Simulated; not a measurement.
# YbAs, r2SCAN +U: a self-consistent calculation at fixed positions

Program: an electronic-structure code (development build), plane waves with its own PAW datasets. The cell is a known structure type with other elements put in, at an estimated volume. It was generated, and needn't be a real material.

## Input

Lengths are in Å, energies in eV and positions fractional. Keys for the starting density, mixing and convergence are left out.

```yaml
crystal:
  lattice:
    - [0.0, 2.81996, 2.81996]
    - [2.81996, 0.0, 2.81996]
    - [2.81996, 2.81996, 0.0]
  atoms:
    - { symbol: Yb, position: [0.0, 0.0, 0.0] }
    - { symbol: As, position: [0.5, 0.5, 0.5] }
kpoints:
  mp_grid: { grid: [6, 6, 6], shift: [0.0, 0.0, 0.0] }
magnetization:
  spin_polarized: false
scf:
  occupations: { method: methfessel_paxton, width: 0.0234 }
hamiltonian:
  pseudopotentials: { kind: paw }
  xc: r2scan
  hubbard: { projectors: atomic, sites: [{ species: Yb, l: f, u_eff: 2.05 }] }
basis:
  ecutwfc: 500
```

## Result

- Free energy: -18672.7691 eV per cell, -9336.3845 eV per atom (its zero depends on the PAW datasets)
- Energy extrapolated to zero smearing: -18672.7690 eV per cell
- Valence electrons: 39
- k-points at the start of the run: 16
- Spin: not polarised

Electrons near each atom are the smooth valence density's integral over a sphere (radii in Å: Yb 1.40, As 1.40). The spheres may overlap, only waves up to 11 Å⁻¹ are summed, and the values aren't ionic charges.

| Atom | Electrons |
|---|---|
| Yb 1 | 22.13 |
| As 2 | 14.28 |

Eigenvalues of the Hubbard occupation matrices (for one spin):

- Yb 1 4f: 0.96 0.96 0.96 0.98 0.98 0.98 1.00

Long-wave Fourier components of the smooth valence density, as its integral over the cell times exp(-iG·r), in electrons:

| h k l | d, Å | Re | Im |
|---|---|---|---|
| 0 0 1 | 3.256 | 6.53 | 0.00 |
| 0 1 0 | 3.256 | 6.53 | 0.00 |
| 1 0 0 | 3.256 | 6.53 | 0.00 |
| 1 1 1 | 3.256 | 6.53 | 0.00 |
| 0 1 1 | 2.820 | 25.5 | 0.00 |
| 1 0 1 | 2.820 | 25.5 | 0.00 |
| 1 1 0 | 2.820 | 25.5 | 0.00 |
| 0 1 -1 | 1.994 | 18.9 | 0.00 |
| 1 0 -1 | 1.994 | 18.9 | 0.00 |
| 1 1 2 | 1.994 | 18.9 | 0.00 |
| 1 2 1 | 1.994 | 18.9 | 0.00 |
| 1 -1 0 | 1.994 | 18.9 | 0.00 |
| 2 1 1 | 1.994 | 18.9 | 0.00 |
| 0 1 2 | 1.700 | 3.85 | 0.00 |

This state isn't known to be the ground state.
